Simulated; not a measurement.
# CrO3Ba, a composed functional: a self-consistent calculation at fixed positions

Program: an electronic-structure code (development build), plane waves with its own PAW datasets. The cell is a known structure type with other elements put in, at an estimated volume. It was generated, and needn't be a real material.

## Input

Lengths are in Å, energies in eV and positions fractional. Keys for the starting density, mixing and convergence are left out.

```yaml
crystal:
  lattice:
    - [4.07833, 0.0, 0.0]
    - [0.0, 4.07833, 0.0]
    - [0.0, 0.0, 4.07833]
  atoms:
    - { symbol: Cr, position: [0.5, 0.5, 0.5], spin: 3.0 }
    - { symbol: O, position: [0.5, 0.5, 0.0], spin: 0.0 }
    - { symbol: O, position: [0.0, 0.5, 0.5], spin: 0.0 }
    - { symbol: O, position: [0.5, 0.0, 0.5], spin: 0.0 }
    - { symbol: Ba, position: [0.0, 0.0, 0.0], spin: 0.0 }
kpoints:
  mp_grid: { grid: [5, 5, 5], shift: [0, 0, 0] }
magnetization:
  spin_polarized: true
scf:
  occupations: { method: methfessel_paxton, width: 0.146 }
hamiltonian:
  pseudopotentials: { kind: paw }
  xc: { preset: r2scan0, exx: 0.274 }
basis:
  ecutwfc: 500
```

## Result

- Free energy: -11053.8395 eV per cell, -2210.7679 eV per atom (its zero depends on the PAW datasets)
- Energy extrapolated to zero smearing: -11053.8395 eV per cell
- Valence electrons: 42
- k-points at the start of the run: 10
- Spin: collinear
- Total spin moment of the cell: about 2.0 μB

Electrons near each atom are the smooth valence density's integral over a sphere (radii in Å: Cr 1.40, O 0.95, Ba 1.40). The spheres may overlap, only waves up to 11 Å⁻¹ are summed, and the values aren't ionic charges. The spin moments are the program's own, from other spheres that don't overlap.

| Atom | Electrons | Spin moment, μB |
|---|---|---|
| Cr 1 | 13.57 | 2.44 |
| O 2 | 5.53 | -0.74 |
| O 3 | 5.72 | 0.01 |
| O 4 | 5.72 | 0.01 |
| Ba 5 | 7.37 | -0.01 |

Long-wave Fourier components of the smooth valence density, as the integral over the cell of the density times exp(-iG·r), in electrons:

| h k l | d, Å | Re | Im |
|---|---|---|---|
| 0 0 1 | 4.078 | -11.1 | 0.00 |
| 0 1 0 | 4.078 | -10.5 | 0.00 |
| 1 0 0 | 4.078 | -10.5 | 0.00 |
| 0 1 1 | 2.884 | 7.81 | 0.00 |
| 0 1 -1 | 2.884 | 7.81 | 0.00 |
| 1 0 1 | 2.884 | 7.81 | 0.00 |
| 1 0 -1 | 2.884 | 7.81 | 0.00 |
| 1 1 0 | 2.884 | 7.34 | 0.00 |
| 1 -1 0 | 2.884 | 7.59 | 0.00 |
| 1 1 1 | 2.355 | 5.17 | 0.00 |
| 1 1 -1 | 2.355 | 5.17 | 0.00 |
| 1 -1 1 | 2.355 | 5.40 | 0.00 |
| 1 -1 -1 | 2.355 | 5.40 | 0.00 |
| 0 0 2 | 2.039 | 16.9 | 0.00 |

This state isn't known to be the ground state. A hybrid can settle in a wrong state on a partly filled d or f shell, so these values are doubtful.
